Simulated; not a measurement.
# Os4, r2SCAN0: a self-consistent calculation at fixed positions

Program: an electronic-structure code (development build), plane waves with its own PAW datasets. The cell is strained, with displaced atoms. It was generated, and needn't be a real material.

## Input

Lengths are in Å, energies in eV and positions fractional. Keys for the starting density, mixing and convergence are left out.

```yaml
crystal:
  lattice:
    - [4.122368, 2.401971, -0.072646]
    - [-1.33077, 2.326883, -0.027217]
    - [-0.035888, -0.070373, 4.383649]
  atoms:
    - { symbol: Os, position: [0.13833, 0.43396, 0.226431] }
    - { symbol: Os, position: [0.696736, 0.029895, 0.258614] }
    - { symbol: Os, position: [0.327754, 0.061715, 0.722696] }
    - { symbol: Os, position: [0.847639, 0.486722, 0.752072] }
kpoints:
  mp_grid: { grid: [2, 4, 3], shift: [0, 0, 0] }
magnetization:
  spin_polarized: false
scf:
  occupations: { method: fermi_dirac }
hamiltonian:
  pseudopotentials: { kind: paw }
  xc: r2scan0
basis:
  ecutwfc: 500
```

## Result

The hybrid ran on the mesh above. Its free energy and density were then corrected to a 4×7×4 mesh, by adding the change that an r2SCAN run showed between the two meshes.

- Free energy: -45572.6669 eV per cell, -11393.1667 eV per atom (its zero depends on the PAW datasets)
- Valence electrons: 64
- k-points at the start of the run: 14
- Spin: not polarised

Electrons near each atom are the smooth valence density's integral over a sphere (radii in Å: Os 1.40). The spheres may overlap, only waves up to 11 Å⁻¹ are summed, and the values aren't ionic charges.

| Atom | Electrons |
|---|---|
| Os 1 | 15.43 |
| Os 2 | 15.33 |
| Os 3 | 15.17 |
| Os 4 | 15.37 |

Long-wave Fourier components of the smooth valence density, as its integral over the cell times exp(-iG·r), in electrons:

| h k l | d, Å | Re | Im |
|---|---|---|---|
| 1 0 0 | 4.769 | 5.34 | 1.46 |
| 0 0 1 | 4.381 | -0.78 | -0.03 |
| 1 0 -1 | 3.276 | -0.41 | 1.93 |
| 1 0 1 | 3.179 | 4.27 | -1.92 |
| 0 1 0 | 2.680 | -0.05 | -8.45 |
| 2 0 0 | 2.385 | -12.5 | 1.14 |
| 1 1 0 | 2.344 | -15.3 | -0.52 |
| 1 -1 0 | 2.329 | -9.93 | 0.42 |
| 0 1 -1 | 2.307 | -1.50 | 1.14 |
| 0 1 1 | 2.266 | -3.08 | -0.96 |
| 0 0 2 | 2.191 | -23.0 | -2.92 |
| 2 0 -1 | 2.122 | 19.5 | -1.68 |
| 1 1 -1 | 2.095 | -16.0 | 1.85 |
| 2 0 1 | 2.068 | -17.3 | -0.97 |

This state isn't known to be the ground state.
